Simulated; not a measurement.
# Cd4O4, PBE: a self-consistent calculation at fixed positions

Program: an electronic-structure code (development build), plane waves with its own PAW datasets. The cell is disordered. It was generated, and needn't be a real material.

## Input

Lengths are in Å, energies in eV and positions fractional. Keys for the starting density, mixing and convergence are left out.

```yaml
crystal:
  lattice:
    - [4.429442, -0.481278, 0.142681]
    - [-0.030663, 5.389214, -0.442142]
    - [-0.89134, -1.416183, 4.734268]
  atoms:
    - { symbol: Cd, position: [0.80088, 0.109918, 0.470387] }
    - { symbol: Cd, position: [0.683674, 0.849986, 0.856487] }
    - { symbol: Cd, position: [0.219118, 0.810913, 0.182956] }
    - { symbol: Cd, position: [0.343778, 0.402443, 0.384983] }
    - { symbol: O, position: [0.835782, 0.448173, 0.921087] }
    - { symbol: O, position: [0.217, 0.925983, 0.673587] }
    - { symbol: O, position: [0.110442, 0.227426, 0.909708] }
    - { symbol: O, position: [0.435496, 0.4586, 0.910303] }
kpoints:
  mp_grid: { grid: [4, 4, 4], shift: [0.0, 0.5, 0.5] }
magnetization:
  spin_polarized: false
scf:
  occupations: { method: fermi_dirac }
  lower_state_search: "off"
hamiltonian:
  pseudopotentials: { kind: paw }
  xc: pbe
basis:
  ecutwfc: 420
```

## Result

- Free energy: -35274.7055 eV per cell, -4409.3382 eV per atom (its zero depends on the PAW datasets)
- Energy extrapolated to zero smearing: -35274.6548 eV per cell
- Valence electrons: 104
- k-points at the start of the run: 32
- Spin: not polarised

Electrons near each atom are the smooth valence density's integral over a sphere (radii in Å: Cd 1.40, O 0.95). The spheres may overlap, only waves up to 11 Å⁻¹ are summed, and the values aren't ionic charges.

| Atom | Electrons |
|---|---|
| Cd 1 | 18.86 |
| Cd 2 | 18.79 |
| Cd 3 | 18.87 |
| Cd 4 | 18.75 |
| O 5 | 5.47 |
| O 6 | 5.47 |
| O 7 | 5.47 |
| O 8 | 5.47 |

Long-wave Fourier components of the smooth valence density, as its integral over the cell times exp(-iG·r), in electrons:

| h k l | d, Å | Re | Im |
|---|---|---|---|
| 0 1 0 | 4.978 | 10.8 | 2.95 |
| 0 0 1 | 4.622 | -0.60 | -3.37 |
| 1 0 0 | 4.364 | -4.48 | -5.15 |
| 0 1 -1 | 4.283 | -1.49 | 15.5 |
| 1 -1 0 | 3.597 | 6.86 | 20.1 |
| 1 0 -1 | 3.481 | 24.4 | 0.66 |
| 1 1 -1 | 3.074 | -26.4 | 2.28 |
| 1 -1 1 | 3.040 | -8.16 | 0.36 |
| 1 1 0 | 3.036 | 14.2 | 12.3 |
| 1 0 1 | 2.935 | -21.7 | -1.27 |
| 0 1 1 | 2.889 | -5.45 | 25.1 |
| 1 -1 -1 | 2.673 | 5.47 | -17.2 |
| 0 2 -1 | 2.645 | -9.47 | 9.94 |
| 0 2 0 | 2.489 | -0.91 | 24.8 |

This state isn't known to be the ground state.
